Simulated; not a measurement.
# Ti2Te2, PBE: a self-consistent calculation at fixed positions

Program: an electronic-structure code (development build), plane waves with its own PAW datasets. The cell is a known structure type with other elements put in, at an estimated volume. It was generated, and needn't be a real material.

## Input

Lengths are in Å, energies in eV and positions fractional. Keys for the starting density, mixing and convergence are left out.

```yaml
crystal:
  lattice:
    - [5.86222456, 2.93111228, 2.93111228]
    - [2.93111228, 5.86222456, 2.93111228]
    - [2.93111228, 2.93111228, 5.86222456]
  atoms:
    - { symbol: Ti, position: [0.0, 0.0, 0.0], spin: 1.0 }
    - { symbol: Ti, position: [0.5, 0.5, 0.5], spin: -1.0 }
    - { symbol: Te, position: [0.25, 0.25, 0.25] }
    - { symbol: Te, position: [0.75, 0.75, 0.75] }
kpoints:
  mp_grid: { grid: [5, 5, 5], shift: [0.0, 0.0, 0.0] }
magnetization:
  spin_polarized: true
scf:
  occupations: { method: fermi_dirac }
hamiltonian:
  pseudopotentials: { kind: paw }
  xc: pbe
basis:
  ecutwfc: 420
```

## Result

- Free energy: -18960.7415 eV per cell, -4740.1854 eV per atom (its zero depends on the PAW datasets)
- Energy extrapolated to zero smearing: -18960.6338 eV per cell
- Valence electrons: 56
- k-points at the start of the run: 19
- Spin: collinear
- Total spin moment of the cell: about 0.0 μB

Electrons near each atom are the smooth valence density's integral over a sphere (radii in Å: Ti 1.40, Te 1.40). The spheres may overlap, only waves up to 11 Å⁻¹ are summed, and the values aren't ionic charges. The spin moments are the program's own, from other spheres that don't overlap.

| Atom | Electrons | Spin moment, μB |
|---|---|---|
| Ti 1 | 10.65 | 1.40 |
| Ti 2 | 10.65 | -1.40 |
| Te 3 | 14.23 | 0.00 |
| Te 4 | 14.23 | 0.00 |

Long-wave Fourier components of the smooth valence density, as its integral over the cell times exp(-iG·r), in electrons:

| h k l | d, Å | Re | Im |
|---|---|---|---|
| 0 1 1 | 3.385 | -4.86 | 0.00 |
| 1 0 1 | 3.385 | -4.86 | 0.00 |
| 1 1 0 | 3.385 | -4.86 | 0.00 |
| 2 2 2 | 3.385 | -4.84 | 0.00 |
| 1 2 1 | 2.931 | 32.6 | 0.00 |
| 2 1 1 | 2.931 | 32.6 | 0.00 |
| 1 1 2 | 2.931 | 32.6 | 0.00 |
| 1 -1 0 | 2.073 | 22.8 | 0.00 |
| 3 3 2 | 2.073 | 22.8 | 0.00 |
| 1 0 -1 | 2.073 | 22.8 | 0.00 |
| 3 2 3 | 2.073 | 22.8 | 0.00 |
| 0 1 -1 | 2.073 | 22.8 | 0.00 |
| 2 3 3 | 2.073 | 22.8 | 0.00 |
| 3 1 2 | 1.768 | -1.70 | 0.00 |

This state isn't known to be the ground state.
